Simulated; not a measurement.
# RbSbSe2, r2SCAN: a self-consistent calculation at fixed positions

Program: an electronic-structure code (development build), plane waves with its own PAW datasets. The cell is a known structure type with other elements put in, then strained and with its atoms displaced. It was generated, and needn't be a real material.

## Input

Lengths are in Å, energies in eV and positions fractional. Keys for the starting density, mixing and convergence are left out.

```yaml
crystal:
  lattice:
    - [4.171343, -0.105775, -0.027871]
    - [-2.177275, 3.686735, 0.074035]
    - [-2.166376, 1.389088, 7.716224]
  atoms:
    - { symbol: Rb, position: [0.53791, 0.50695, 0.501642] }
    - { symbol: Sb, position: [0.968518, 0.957552, 0.004109] }
    - { symbol: Se, position: [0.204898, 0.784071, 0.689642] }
    - { symbol: Se, position: [0.822147, 0.332367, 0.250672] }
kpoints:
  mp_grid: { grid: [5, 5, 3], shift: [0.5, 0.5, 0.5] }
magnetization:
  spin_polarized: false
scf:
  occupations: { method: fermi_dirac }
  lower_state_search: "off"
hamiltonian:
  pseudopotentials: { kind: paw }
  xc: r2scan
basis:
  ecutwfc: 500
```

## Result

- Free energy: -20733.2434 eV per cell, -5183.3109 eV per atom (its zero depends on the PAW datasets)
- Energy extrapolated to zero smearing: -20733.2419 eV per cell
- Valence electrons: 56
- k-points at the start of the run: 38
- Spin: not polarised

Electrons near each atom are the smooth valence density's integral over a sphere (radii in Å: Rb 1.40, Sb 1.40, Se 1.40). The spheres may overlap, only waves up to 11 Å⁻¹ are summed, and the values aren't ionic charges.

| Atom | Electrons |
|---|---|
| Rb 1 | 7.69 |
| Sb 2 | 12.67 |
| Se 3 | 14.99 |
| Se 4 | 14.96 |

Long-wave Fourier components of the smooth valence density, as the integral over the cell of the density times exp(-iG·r), in electrons:

| h k l | d, Å | Re | Im |
|---|---|---|---|
| 0 0 1 | 7.679 | 0.06 | -1.24 |
| 0 0 2 | 3.839 | -5.92 | -9.17 |
| 1 -1 -1 | 3.664 | 4.37 | 0.51 |
| 0 1 0 | 3.567 | 1.07 | 4.08 |
| 1 0 0 | 3.500 | 13.3 | 2.29 |
| 0 1 1 | 3.494 | -7.64 | 6.04 |
| 1 -1 0 | 3.491 | -7.75 | -8.07 |
| 1 0 -1 | 3.377 | -8.17 | 7.21 |
| 1 -1 -2 | 3.149 | 35.6 | -3.02 |
| 0 1 -1 | 3.026 | 31.3 | -9.21 |
| 1 0 1 | 3.022 | 31.2 | 2.44 |
| 0 1 2 | 2.897 | 15.2 | 2.12 |
| 1 -1 1 | 2.845 | 11.9 | 3.75 |
| 1 0 -2 | 2.799 | 4.57 | 2.74 |

This state isn't known to be the ground state.
